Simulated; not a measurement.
# IrCd2Na3O6, a composed functional +U: a self-consistent calculation at fixed positions

Program: an electronic-structure code (development build), plane waves with its own PAW datasets. The cell is strained, with displaced atoms. It was generated, and needn't be a real material.

## Input

Lengths are in Å, energies in eV and positions fractional. Keys for the starting density, mixing and convergence are left out.

```yaml
crystal:
  lattice:
    - [2.81858, 4.912855, -0.126975]
    - [2.837859, -4.924015, 0.006978]
    - [2.052155, 0.069396, -5.413276]
  atoms:
    - { symbol: Ir, position: [0.987672, 0.986915, 0.99998] }
    - { symbol: Cd, position: [0.661195, 0.316885, 0.010363] }
    - { symbol: Cd, position: [0.334109, 0.667581, 0.996025] }
    - { symbol: Na, position: [0.50995, 0.516051, 0.483873] }
    - { symbol: Na, position: [0.843965, 0.165741, 0.491229] }
    - { symbol: Na, position: [0.184652, 0.81663, 0.501523] }
    - { symbol: O, position: [0.641952, 0.938934, 0.213203] }
    - { symbol: O, position: [0.088397, 0.367616, 0.806892] }
    - { symbol: O, position: [0.360851, 0.066039, 0.783665] }
    - { symbol: O, position: [0.912572, 0.630614, 0.212934] }
    - { symbol: O, position: [0.762099, 0.790758, 0.781102] }
    - { symbol: O, position: [0.202727, 0.214096, 0.218571] }
kpoints:
  mp_grid: { grid: [4, 4, 4], shift: [0.0, 0.0, 0.5] }
magnetization:
  spin_polarized: false
scf:
  occupations: { method: gaussian, width: 0.2797 }
  lower_state_search: "off"
hamiltonian:
  pseudopotentials: { kind: paw }
  xc: { exchange: { b88: 0.49, rpw86: 0.51 }, correlation: pbe }
  hubbard:
    projectors: all-electron-ortho-atomic
    sites:
      - { species: Ir, l: d, u_eff: 0.93 }
      - { species: O, l: p, u_eff: 4.5 }
basis:
  ecutwfc: 420
```

## Result

- Free energy: -36459.3851 eV per cell, -3038.2821 eV per atom (its zero depends on the PAW datasets)
- Energy extrapolated to zero smearing: -36459.2290 eV per cell
- Valence electrons: 120
- k-points at the start of the run: 32
- Spin: not polarised

Electrons near each atom are the smooth valence density's integral over a sphere (radii in Å: Ir 1.40, Cd 1.40, Na 1.40, O 0.95). The spheres may overlap, only waves up to 11 Å⁻¹ are summed, and the values aren't ionic charges.

| Atom | Electrons |
|---|---|
| Ir 1 | 16.31 |
| Cd 2 | 18.70 |
| Cd 3 | 18.81 |
| Na 4 | 8.49 |
| Na 5 | 8.50 |
| Na 6 | 8.34 |
| O 7 | 5.76 |
| O 8 | 5.73 |
| O 9 | 5.70 |
| O 10 | 5.72 |
| O 11 | 5.69 |
| O 12 | 5.68 |

Eigenvalues of the Hubbard occupation matrices (for one spin):

- Ir 1 5d: 0.46 0.47 0.78 0.82 0.83
- O 7 2p: 0.81 0.89 0.91
- O 8 2p: 0.81 0.90 0.90
- O 9 2p: 0.81 0.89 0.90
- O 10 2p: 0.81 0.89 0.90
- O 11 2p: 0.80 0.89 0.90
- O 12 2p: 0.80 0.90 0.91

Long-wave Fourier components of the smooth valence density, as its integral over the cell times exp(-iG·r), in electrons:

| h k l | d, Å | Re | Im |
|---|---|---|---|
| 0 0 1 | 5.367 | 32.5 | -2.03 |
| 1 -1 0 | 4.917 | 0.45 | 3.50 |
| 0 1 0 | 4.655 | 2.71 | 1.23 |
| 1 0 0 | 4.603 | -0.08 | 0.81 |
| 1 0 1 | 4.292 | 2.51 | 0.13 |
| 0 1 1 | 4.252 | -1.26 | -0.18 |
| 1 -1 1 | 3.676 | -4.32 | -0.12 |
| 1 -1 -1 | 3.577 | -1.85 | 0.15 |
| 0 1 -1 | 3.066 | -1.37 | -2.15 |
| 1 0 -1 | 3.021 | -6.95 | 0.89 |
| 1 1 1 | 2.808 | 12.1 | 2.62 |
| 1 -2 0 | 2.797 | 13.7 | -0.76 |
| 1 0 2 | 2.765 | -3.74 | -0.13 |
| 2 -1 0 | 2.763 | 14.7 | 3.55 |

This state isn't known to be the ground state.
